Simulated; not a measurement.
# Co2O6BaRu, r2SCAN: a self-consistent calculation at fixed positions

Program: an electronic-structure code (development build), plane waves with its own PAW datasets. The cell is a slab in vacuum. It was generated, and needn't be a real material.

## Input

Lengths are in Å, energies in eV and positions fractional. Keys for the starting density, mixing and convergence are left out.

```yaml
crystal:
  lattice:
    - [3.760173, 0.0, 0.0]
    - [-0.020065, 7.355102, 0.0]
    - [0.0, 0.0, 19.20091046]
  atoms:
    - { symbol: Co, position: [0.487892, 0.244808, 0.45717434] }
    - { symbol: Co, position: [0.484948, 0.767018, 0.46041226] }
    - { symbol: O, position: [0.045147, 0.230102, 0.44268734] }
    - { symbol: O, position: [0.50597, 0.205885, 0.54951747] }
    - { symbol: O, position: [0.00739, 0.762742, 0.45395684] }
    - { symbol: O, position: [0.493256, 0.78941, 0.55731266] }
    - { symbol: Ba, position: [0.985094, 0.002105, 0.55145566] }
    - { symbol: Ru, position: [0.998231, 0.508432, 0.55714931] }
    - { symbol: O, position: [0.510934, 0.992605, 0.45912039] }
    - { symbol: O, position: [0.491968, 0.495366, 0.45154587] }
kpoints:
  mp_grid: { grid: [5, 3, 1], shift: [0.0, 0.5, 0.0] }
magnetization:
  spin_polarized: false
scf:
  occupations: { method: fermi_dirac }
  lower_state_search: "off"
hamiltonian:
  pseudopotentials: { kind: paw }
  xc: r2scan
efield:
  axis: 3
  dipole_correction: true
  amplitude: -0.078
basis:
  ecutwfc: 500
```

## Result

- Free energy: -25516.1922 eV per cell, -2551.6192 eV per atom (its zero depends on the PAW datasets)
- Energy extrapolated to zero smearing: -25515.9184 eV per cell
- Valence electrons: 96
- k-points at the start of the run: 8
- Spin: not polarised

Electrons near each atom are the smooth valence density's integral over a sphere (radii in Å: Co 1.39, O 0.95, Ba 1.40, Ru 1.40). The spheres may overlap, only waves up to 11 Å⁻¹ are summed, and the values aren't ionic charges.

| Atom | Electrons |
|---|---|
| Co 1 | 18.08 |
| Co 2 | 18.06 |
| O 3 | 5.63 |
| O 4 | 5.64 |
| O 5 | 5.61 |
| O 6 | 5.58 |
| Ba 7 | 7.65 |
| Ru 8 | 14.32 |
| O 9 | 5.80 |
| O 10 | 5.52 |

Long-wave Fourier components of the smooth valence density, as its integral over the cell times exp(-iG·r), in electrons:

| h k l | d, Å | Re | Im |
|---|---|---|---|
| 0 0 1 | 19.201 | -90.5 | -3.26 |
| 0 0 2 | 9.601 | 75.2 | 6.97 |
| 0 1 0 | 7.355 | 0.01 | 0.76 |
| 0 1 1 | 6.868 | -1.46 | -3.05 |
| 0 1 -1 | 6.868 | 0.96 | 1.41 |
| 0 0 3 | 6.400 | -53.2 | -11.3 |
| 0 1 2 | 5.839 | 2.95 | 5.12 |
| 0 1 -2 | 5.839 | -1.13 | -3.12 |
| 0 1 3 | 4.828 | -4.04 | -6.68 |
| 0 1 -3 | 4.828 | 0.44 | 4.18 |
| 0 0 4 | 4.800 | 28.4 | 15.7 |
| 0 1 4 | 4.020 | 4.43 | 7.58 |
| 0 1 -4 | 4.020 | 0.99 | -4.54 |
| 0 0 5 | 3.840 | -4.70 | -19.8 |

This state isn't known to be the ground state.
